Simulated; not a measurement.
# Cs2TeBr6, PBEsol: a self-consistent calculation at fixed positions

Program: an electronic-structure code (development build), plane waves with its own PAW datasets. The cell is a known structure type with other elements put in, at an estimated volume. It was generated, and needn't be a real material.

## Input

Lengths are in Å, energies in eV and positions fractional. Keys for the starting density, mixing and convergence are left out.

```yaml
crystal:
  lattice:
    - [0.0, 5.322067, 5.322067]
    - [5.322067, 0.0, 5.322067]
    - [5.322067, 5.322067, 0.0]
  atoms:
    - { symbol: Cs, position: [0.25, 0.25, 0.25] }
    - { symbol: Cs, position: [0.75, 0.75, 0.75] }
    - { symbol: Te, position: [0.0, 0.0, 0.0] }
    - { symbol: Br, position: [0.76, 0.24, 0.24] }
    - { symbol: Br, position: [0.24, 0.76, 0.24] }
    - { symbol: Br, position: [0.24, 0.76, 0.76] }
    - { symbol: Br, position: [0.76, 0.24, 0.76] }
    - { symbol: Br, position: [0.24, 0.24, 0.76] }
    - { symbol: Br, position: [0.76, 0.76, 0.24] }
kpoints:
  mp_grid: { grid: [3, 3, 3], shift: [0.0, 0.0, 0.0] }
magnetization:
  spin_polarized: false
scf:
  occupations: { method: fermi_dirac, width: 0.0234 }
  lower_state_search: "off"
hamiltonian:
  pseudopotentials: { kind: paw }
  xc: pbesol
basis:
  ecutwfc: 420
```

## Result

- Free energy: -34501.1595 eV per cell, -3833.4622 eV per atom (its zero depends on the PAW datasets)
- Energy extrapolated to zero smearing: -34501.1595 eV per cell
- Valence electrons: 76
- k-points at the start of the run: 4
- Spin: not polarised

Electrons near each atom are the smooth valence density's integral over a sphere (radii in Å: Cs 1.40, Te 1.40, Br 1.40). The spheres may overlap, only waves up to 11 Å⁻¹ are summed, and the values aren't ionic charges.

| Atom | Electrons |
|---|---|
| Cs 1 | 6.68 |
| Cs 2 | 6.68 |
| Te 3 | 14.15 |
| Br 4 | 6.12 |
| Br 5 | 6.12 |
| Br 6 | 6.12 |
| Br 7 | 6.12 |
| Br 8 | 6.12 |
| Br 9 | 6.12 |

Long-wave Fourier components of the smooth valence density, as its integral over the cell times exp(-iG·r), in electrons:

| h k l | d, Å | Re | Im |
|---|---|---|---|
| 0 0 1 | 6.145 | 15.7 | 0.00 |
| 0 1 0 | 6.145 | 15.7 | 0.00 |
| 1 0 0 | 6.145 | 15.7 | 0.00 |
| 1 1 1 | 6.145 | 15.7 | 0.00 |
| 0 1 1 | 5.322 | 11.5 | 0.00 |
| 1 0 1 | 5.322 | 11.5 | 0.00 |
| 1 1 0 | 5.322 | 11.5 | 0.00 |
| 1 2 1 | 3.763 | 11.6 | 0.00 |
| 2 1 1 | 3.763 | 11.6 | 0.00 |
| 0 1 -1 | 3.763 | 11.6 | 0.00 |
| 1 0 -1 | 3.763 | 11.6 | 0.00 |
| 1 1 2 | 3.763 | 11.6 | 0.00 |
| 1 -1 0 | 3.763 | 11.6 | 0.00 |
| 0 1 2 | 3.209 | 9.33 | 0.00 |

This state isn't known to be the ground state.
